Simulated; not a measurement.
# Cu2O6V2, PBE +U: a self-consistent calculation at fixed positions

Program: an electronic-structure code (development build), plane waves with its own PAW datasets. The cell is strained, with displaced atoms. It was generated, and needn't be a real material.

## Input

Lengths are in Å, energies in eV and positions fractional. Keys for the starting density, mixing and convergence are left out.

```yaml
crystal:
  lattice:
    - [2.48912, 4.511241, 0.098075]
    - [-2.428956, 4.476505, 0.110415]
    - [-0.031721, -2.882117, 4.470712]
  atoms:
    - { symbol: Cu, position: [0.150867, 0.13728, 0.402452] }
    - { symbol: Cu, position: [0.848174, 0.856167, 0.599453] }
    - { symbol: O, position: [0.437602, 0.71196, 0.234111] }
    - { symbol: O, position: [0.060795, 0.432037, 0.222361] }
    - { symbol: O, position: [0.749761, 0.044642, 0.269706] }
    - { symbol: O, position: [0.538187, 0.290241, 0.768425] }
    - { symbol: O, position: [0.985566, 0.533351, 0.802451] }
    - { symbol: O, position: [0.310695, 0.978606, 0.777854] }
    - { symbol: V, position: [0.36118, 0.340661, 0.012644] }
    - { symbol: V, position: [0.646401, 0.612888, 0.944882] }
kpoints:
  mp_grid: { grid: [4, 5, 4], shift: [0.0, 0.0, 0.5] }
magnetization:
  spin_polarized: true
scf:
  occupations: { method: cold, width: 0.0221 }
hamiltonian:
  pseudopotentials: { kind: paw }
  xc: pbe
  hubbard:
    projectors: all-electron-ortho-atomic
    sites:
      - { species: Cu, l: d, u_eff: 6.92 }
      - { species: V, l: d, u_eff: 3.27 }
total_charge: -1
basis:
  ecutwfc: 420
```

## Result

- Free energy: -22459.2020 eV per cell, -2245.9202 eV per atom (its zero depends on the PAW datasets)
- Energy extrapolated to zero smearing: -22459.2020 eV per cell
- Valence electrons: 101
- k-points at the start of the run: 40
- Spin: collinear
- Total spin moment of the cell: about 1.0 μB

Electrons near each atom are the smooth valence density's integral over a sphere (radii in Å: Cu 1.40, O 0.95, V 1.40). The spheres may overlap, only waves up to 11 Å⁻¹ are summed, and the values aren't ionic charges. The spin moments are the program's own, from other spheres that don't overlap.

| Atom | Electrons | Spin moment, μB |
|---|---|---|
| Cu 1 | 19.23 | -0.08 |
| Cu 2 | 18.79 | -0.03 |
| O 3 | 5.77 | -0.03 |
| O 4 | 5.74 | -0.06 |
| O 5 | 5.66 | -0.08 |
| O 6 | 5.93 | -0.05 |
| O 7 | 5.85 | -0.05 |
| O 8 | 5.79 | -0.04 |
| V 9 | 14.51 | 0.19 |
| V 10 | 13.40 | 0.81 |

Long-wave Fourier components of the smooth valence density, as its integral over the cell times exp(-iG·r), in electrons:

| h k l | d, Å | Re | Im |
|---|---|---|---|
| 0 0 1 | 4.536 | -3.35 | 2.40 |
| 1 1 -1 | 4.204 | 14.9 | 2.63 |
| 1 0 0 | 4.156 | 5.00 | -1.47 |
| 0 1 0 | 4.123 | 5.84 | -3.18 |
| 1 1 0 | 3.833 | -16.2 | 0.03 |
| 1 0 -1 | 3.628 | -11.3 | 1.52 |
| 0 1 -1 | 3.583 | -17.7 | 0.10 |
| 0 1 1 | 2.702 | -36.7 | -3.60 |
| 1 0 1 | 2.701 | -33.6 | -4.20 |
| 1 1 -2 | 2.651 | -31.8 | 0.87 |
| 2 1 -1 | 2.573 | 32.5 | -0.50 |
| 1 2 -1 | 2.541 | 26.1 | 4.08 |
| 1 -1 0 | 2.459 | 30.4 | -0.91 |
| 1 1 1 | 2.379 | -10.0 | -3.25 |

This state isn't known to be the ground state.
